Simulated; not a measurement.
# IrPd2Si2, LDA: a self-consistent calculation at fixed positions

Program: an electronic-structure code (development build), plane waves with its own PAW datasets. The cell is a known structure type with other elements put in, then strained and with its atoms displaced. It was generated, and needn't be a real material.

## Input

Lengths are in Å, energies in eV and positions fractional. Keys for the starting density, mixing and convergence are left out.

```yaml
crystal:
  lattice:
    - [-0.078708, 3.957793, -0.025814]
    - [3.802767, -0.078708, 0.043823]
    - [1.808639, 1.970993, -4.597856]
  atoms:
    - { symbol: Ir, position: [0.010437, 0.005425, 0.987141] }
    - { symbol: Pd, position: [0.737002, 0.266104, 0.495088] }
    - { symbol: Pd, position: [0.268691, 0.753765, 0.49685] }
    - { symbol: Si, position: [0.382819, 0.363426, 0.235801] }
    - { symbol: Si, position: [0.609461, 0.593835, 0.761274] }
kpoints:
  mp_grid: { grid: [5, 5, 4], shift: [0.0, 0.5, 0.0] }
magnetization:
  spin_polarized: false
scf:
  occupations: { method: fermi_dirac }
  lower_state_search: "off"
hamiltonian:
  pseudopotentials: { kind: paw }
  xc: lda
basis:
  ecutwfc: 420
```

## Result

- Free energy: -26569.8081 eV per cell, -5313.9616 eV per atom (its zero depends on the PAW datasets)
- Energy extrapolated to zero smearing: -26569.7695 eV per cell
- Valence electrons: 61
- k-points at the start of the run: 51
- Spin: not polarised

Electrons near each atom are the smooth valence density's integral over a sphere (radii in Å: Ir 1.40, Pd 1.40, Si 1.40). The spheres may overlap, only waves up to 11 Å⁻¹ are summed, and the values aren't ionic charges.

| Atom | Electrons |
|---|---|
| Ir 1 | 15.73 |
| Pd 2 | 17.99 |
| Pd 3 | 17.97 |
| Si 4 | 4.31 |
| Si 5 | 4.38 |

Long-wave Fourier components of the smooth valence density, as its integral over the cell times exp(-iG·r), in electrons:

| h k l | d, Å | Re | Im |
|---|---|---|---|
| 0 0 1 | 4.606 | -15.7 | 0.34 |
| 1 0 1 | 3.651 | 12.1 | 0.12 |
| 1 0 0 | 3.618 | 6.47 | -0.79 |
| 0 1 0 | 3.541 | 8.08 | -0.66 |
| 0 1 1 | 3.485 | 10.0 | 0.17 |
| 1 -1 0 | 2.797 | -10.7 | -1.49 |
| 1 1 1 | 2.687 | -10.8 | 1.28 |
| 1 0 2 | 2.440 | 6.30 | 0.72 |
| 1 -1 1 | 2.418 | 26.4 | 1.71 |
| 0 1 -1 | 2.415 | 9.00 | -0.89 |
| 1 0 -1 | 2.411 | 9.93 | -1.21 |
| 1 -1 -1 | 2.364 | 25.7 | -0.47 |
| 0 1 2 | 2.362 | 7.34 | 1.05 |
| 1 1 0 | 2.328 | 25.4 | -2.20 |

This state isn't known to be the ground state.
